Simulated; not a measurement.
# Cu2Si2Co2, PBE: a self-consistent calculation at fixed positions

Program: an electronic-structure code (development build), plane waves with its own PAW datasets. The cell is a known structure type with other elements put in, then strained and with its atoms displaced. It was generated, and needn't be a real material.

## Input

Lengths are in Å, energies in eV and positions fractional. Keys for the starting density, mixing and convergence are left out.

```yaml
crystal:
  lattice:
    - [3.605466, -0.018205, -0.018136]
    - [-1.818499, 3.121484, 0.003914]
    - [-0.034193, -0.011221, 6.831012]
  atoms:
    - { symbol: Cu, position: [0.350441, 0.673386, 0.747909] }
    - { symbol: Cu, position: [0.672559, 0.326473, 0.251873] }
    - { symbol: Si, position: [0.33522, 0.659721, 0.246136] }
    - { symbol: Si, position: [0.667088, 0.328385, 0.749033] }
    - { symbol: Co, position: [0.989509, 0.9921, 0.001466] }
    - { symbol: Co, position: [0.995509, 0.998919, 0.497643] }
kpoints:
  mp_grid: { grid: [6, 6, 3], shift: [0.5, 0.5, 0.5] }
magnetization:
  spin_polarized: false
scf:
  occupations: { method: fermi_dirac }
  lower_state_search: "off"
hamiltonian:
  pseudopotentials: { kind: paw }
  xc: pbe
basis:
  ecutwfc: 420
```

## Result

- Free energy: -24771.7009 eV per cell, -4128.6168 eV per atom (its zero depends on the PAW datasets)
- Energy extrapolated to zero smearing: -24771.6304 eV per cell
- Valence electrons: 80
- k-points at the start of the run: 54
- Spin: not polarised

Electrons near each atom are the smooth valence density's integral over a sphere (radii in Å: Cu 1.40, Si 1.40, Co 1.39). The spheres may overlap, only waves up to 11 Å⁻¹ are summed, and the values aren't ionic charges.

| Atom | Electrons |
|---|---|
| Cu 1 | 19.40 |
| Cu 2 | 19.42 |
| Si 3 | 4.18 |
| Si 4 | 4.16 |
| Co 5 | 16.50 |
| Co 6 | 16.50 |

Long-wave Fourier components of the smooth valence density, as its integral over the cell times exp(-iG·r), in electrons:

| h k l | d, Å | Re | Im |
|---|---|---|---|
| 0 0 1 | 6.831 | -0.39 | -0.38 |
| 0 0 2 | 3.415 | -6.81 | 0.01 |
| 1 -1 0 | 3.134 | 9.58 | 1.65 |
| 0 1 0 | 3.112 | 10.8 | 0.68 |
| 1 0 0 | 3.106 | 8.79 | 2.36 |
| 1 -1 -1 | 2.856 | 23.0 | -1.49 |
| 1 -1 1 | 2.841 | -22.6 | 1.35 |
| 1 0 -1 | 2.839 | -22.3 | 2.48 |
| 0 1 -1 | 2.836 | 23.7 | 0.77 |
| 0 1 1 | 2.829 | -23.4 | 0.29 |
| 1 0 1 | 2.817 | 22.5 | -1.58 |
| 1 -1 -2 | 2.317 | 33.9 | -0.64 |
| 1 0 -2 | 2.310 | 35.5 | -0.14 |
| 0 1 -2 | 2.304 | 32.7 | 0.48 |

This state isn't known to be the ground state.
